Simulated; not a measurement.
# Ag3Lu, PBEsol: a self-consistent calculation at fixed positions

Program: an electronic-structure code (development build), plane waves with its own PAW datasets. The cell is a crystal's, with a point defect. It was generated, and needn't be a real material.

## Input

Lengths are in Å, energies in eV and positions fractional. Keys for the starting density, mixing and convergence are left out.

```yaml
crystal:
  lattice:
    - [-0.039994, -0.113568, 4.155817]
    - [3.262702, -3.388418, 2.136915]
    - [3.272422, 3.358145, -2.201065]
  atoms:
    - { symbol: Ag, position: [0.207459, 0.351808, 0.782418] }
    - { symbol: Ag, position: [0.60336, 0.217426, 0.403648] }
    - { symbol: Ag, position: [0.78296, 0.608549, 0.209018] }
    - { symbol: Lu, position: [0.020738, 0.983533, 0.026812] }
kpoints:
  mp_grid: { grid: [5, 4, 4], shift: [0.0, 0.0, 0.5] }
magnetization:
  spin_polarized: false
scf:
  occupations: { method: fermi_dirac }
  lower_state_search: "off"
hamiltonian:
  pseudopotentials: { kind: paw }
  xc: pbesol
basis:
  ecutwfc: 420
```

## Result

- Free energy: -37178.0484 eV per cell, -9294.5121 eV per atom (its zero depends on the PAW datasets)
- Energy extrapolated to zero smearing: -37178.0169 eV per cell
- Valence electrons: 82
- k-points at the start of the run: 40
- Spin: not polarised

Electrons near each atom are the smooth valence density's integral over a sphere (radii in Å: Ag 1.40, Lu 1.40). The spheres may overlap, only waves up to 11 Å⁻¹ are summed, and the values aren't ionic charges.

| Atom | Electrons |
|---|---|
| Ag 1 | 18.10 |
| Ag 2 | 18.13 |
| Ag 3 | 18.11 |
| Lu 4 | 22.83 |

Long-wave Fourier components of the smooth valence density, as its integral over the cell times exp(-iG·r), in electrons:

| h k l | d, Å | Re | Im |
|---|---|---|---|
| 0 1 0 | 4.676 | 2.15 | -16.1 |
| 0 0 1 | 4.629 | 14.7 | -12.3 |
| 1 1 -1 | 3.607 | 14.5 | -3.37 |
| 1 0 -1 | 3.535 | -2.07 | -12.6 |
| 1 1 0 | 3.472 | 0.76 | 8.27 |
| 1 0 0 | 3.434 | 13.6 | 6.14 |
| 0 1 -1 | 3.313 | -0.49 | 15.0 |
| 0 1 1 | 3.267 | 22.6 | 10.1 |
| 1 1 -2 | 2.469 | 46.1 | 5.87 |
| 1 2 -1 | 2.461 | 17.6 | 14.1 |
| 1 0 -2 | 2.436 | 4.20 | 13.4 |
| 1 2 0 | 2.408 | 44.0 | 4.21 |
| 1 -1 -1 | 2.393 | 44.2 | -2.20 |
| 1 -1 0 | 2.369 | 17.5 | -11.0 |

This state isn't known to be the ground state.
